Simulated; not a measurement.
# Sr4Cu2O6, PBE +U: a self-consistent calculation at fixed positions

Program: an electronic-structure code (development build), plane waves with its own PAW datasets. The cell matches entry 2002247 of the Crystallography Open Database, at 0.983 times its volume per atom.

## Input

Lengths are in Å, energies in eV and positions fractional. Keys for the starting density, mixing and convergence are left out.

```yaml
crystal:
  lattice:
    - [0.0, 0.0, 3.46554554]
    - [-12.61717124, 3.89016188, 0.0]
    - [6.30858562, 1.94508094, -1.73277277]
  atoms:
    - { symbol: Sr, position: [0.4262, 0.0738, 0.8524] }
    - { symbol: Sr, position: [0.9262, 0.5738, 0.8524] }
    - { symbol: Sr, position: [0.0738, 0.4262, 0.1476] }
    - { symbol: Sr, position: [0.5738, 0.9262, 0.1476] }
    - { symbol: Cu, position: [0.25, 0.25, 0.5], spin: 1.0 }
    - { symbol: Cu, position: [0.75, 0.75, 0.5], spin: 1.0 }
    - { symbol: O, position: [0.327, 0.173, 0.654] }
    - { symbol: O, position: [0.827, 0.673, 0.654] }
    - { symbol: O, position: [0.173, 0.327, 0.346] }
    - { symbol: O, position: [0.673, 0.827, 0.346] }
    - { symbol: O, position: [0.0, 0.0, 0.0] }
    - { symbol: O, position: [0.5, 0.5, 0.0] }
kpoints:
  mp_grid: { grid: [6, 3, 5], shift: [0.0, 0.0, 0.0] }
magnetization:
  spin_polarized: true
scf:
  occupations: { method: methfessel_paxton, width: 0.0482 }
hamiltonian:
  pseudopotentials: { kind: paw }
  xc: pbe
  hubbard: { projectors: atomic, sites: [{ species: Cu, l: d, u_eff: 6.84 }] }
basis:
  ecutwfc: 420
```

## Result

- Free energy: -30839.6690 eV per cell, -2569.9724 eV per atom (its zero depends on the PAW datasets)
- Energy extrapolated to zero smearing: -30839.6690 eV per cell
- Valence electrons: 114
- k-points at the start of the run: 46 (the crystal's symmetry wasn't imposed)
- Spin: collinear
- Total spin moment of the cell: about 0.0 μB

Electrons near each atom are the smooth valence density's integral over a sphere (radii in Å: Sr 1.40, Cu 1.40, O 0.95). The spheres may overlap, only waves up to 11 Å⁻¹ are summed, and the values aren't ionic charges. The spin moments are the program's own, from other spheres that don't overlap.

| Atom | Electrons | Spin moment, μB |
|---|---|---|
| Sr 1 | 8.17 | 0.00 |
| Sr 2 | 8.17 | 0.00 |
| Sr 3 | 8.17 | 0.00 |
| Sr 4 | 8.17 | 0.00 |
| Cu 5 | 19.22 | -0.28 |
| Cu 6 | 19.22 | 0.28 |
| O 7 | 5.64 | -0.06 |
| O 8 | 5.64 | 0.06 |
| O 9 | 5.64 | -0.06 |
| O 10 | 5.64 | 0.06 |
| O 11 | 5.67 | 0.00 |
| O 12 | 5.67 | 0.00 |

Long-wave Fourier components of the smooth valence density, as its integral over the cell times exp(-iG·r), in electrons:

| h k l | d, Å | Re | Im |
|---|---|---|---|
| 0 2 -1 | 6.309 | 29.5 | 0.00 |
| 0 2 0 | 3.717 | -18.8 | 0.00 |
| 0 0 1 | 3.717 | -18.8 | 0.00 |
| 1 1 -1 | 3.342 | 38.3 | 0.00 |
| 1 -1 0 | 3.342 | 38.3 | 0.00 |
| 0 4 -2 | 3.154 | 7.99 | 0.00 |
| 0 4 -1 | 2.856 | -18.9 | 0.00 |
| 0 2 -2 | 2.856 | -18.9 | 0.00 |
| 1 3 -2 | 2.675 | 34.6 | 0.00 |
| 1 -3 1 | 2.675 | 34.6 | 0.00 |
| 1 1 0 | 2.588 | -50.5 | 0.00 |
| 1 -1 -1 | 2.588 | -50.5 | 0.00 |
| 1 -3 0 | 2.394 | -9.04 | 0.00 |
| 1 1 -2 | 2.394 | -9.04 | 0.00 |

This state isn't known to be the ground state.
